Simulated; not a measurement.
# Cd2P2S6, PBE: a self-consistent calculation at fixed positions

Program: an electronic-structure code (development build), plane waves with its own PAW datasets. The cell is strained, with displaced atoms. It was generated, and needn't be a real material.

## Input

Lengths are in Å, energies in eV and positions fractional. Keys for the starting density, mixing and convergence are left out.

```yaml
crystal:
  lattice:
    - [3.124553, 5.458514, -0.128694]
    - [-3.251773, 5.531965, -0.041327]
    - [-3.300561, 1.766006, 6.724653]
  atoms:
    - { symbol: Cd, position: [0.333038, 0.39532, 0.959556] }
    - { symbol: Cd, position: [0.693154, 0.604582, 0.01868] }
    - { symbol: P, position: [0.047984, 0.893961, 0.161313] }
    - { symbol: P, position: [0.93791, 0.10953, 0.833163] }
    - { symbol: S, position: [0.742212, 0.158685, 0.246549] }
    - { symbol: S, position: [0.125788, 0.570649, 0.219899] }
    - { symbol: S, position: [0.419338, 0.828447, 0.253155] }
    - { symbol: S, position: [0.226801, 0.829612, 0.765584] }
    - { symbol: S, position: [0.889358, 0.500321, 0.725391] }
    - { symbol: S, position: [0.584776, 0.170725, 0.742947] }
kpoints:
  mp_grid: { grid: [4, 4, 3], shift: [0.5, 0.5, 0.0] }
magnetization:
  spin_polarized: false
scf:
  occupations: { method: fermi_dirac }
  lower_state_search: "off"
hamiltonian:
  pseudopotentials: { kind: paw }
  xc: pbe
basis:
  ecutwfc: 420
```

## Result

- Free energy: -23433.8315 eV per cell, -2343.3832 eV per atom (its zero depends on the PAW datasets)
- Energy extrapolated to zero smearing: -23433.8315 eV per cell
- Valence electrons: 86
- k-points at the start of the run: 24
- Spin: not polarised

Electrons near each atom are the smooth valence density's integral over a sphere (radii in Å: Cd 1.40, P 1.39, S 1.32). The spheres may overlap, only waves up to 11 Å⁻¹ are summed, and the values aren't ionic charges.

| Atom | Electrons |
|---|---|
| Cd 1 | 18.82 |
| Cd 2 | 18.60 |
| P 3 | 5.79 |
| P 4 | 5.19 |
| S 5 | 5.33 |
| S 6 | 5.87 |
| S 7 | 5.23 |
| S 8 | 5.52 |
| S 9 | 5.27 |
| S 10 | 5.33 |

Long-wave Fourier components of the smooth valence density, as its integral over the cell times exp(-iG·r), in electrons:

| h k l | d, Å | Re | Im |
|---|---|---|---|
| 0 0 1 | 6.705 | 40.1 | 2.48 |
| 0 1 1 | 5.380 | -14.1 | -1.53 |
| 1 1 0 | 5.341 | 2.38 | 3.28 |
| 1 0 0 | 5.215 | -8.99 | 1.26 |
| 1 0 -1 | 4.877 | -12.5 | 0.47 |
| 0 1 0 | 4.855 | -21.2 | 2.09 |
| 1 1 1 | 4.758 | -5.49 | 0.15 |
| 1 1 -1 | 3.768 | -1.01 | 2.12 |
| 0 1 2 | 3.748 | -15.7 | -1.30 |
| 1 0 1 | 3.627 | -7.51 | -0.01 |
| 0 0 2 | 3.353 | 6.81 | 1.81 |
| 1 0 -2 | 3.301 | -20.7 | 5.75 |
| 0 1 -1 | 3.248 | -26.9 | 2.77 |
| 1 2 1 | 3.208 | 17.6 | 1.36 |

This state isn't known to be the ground state.
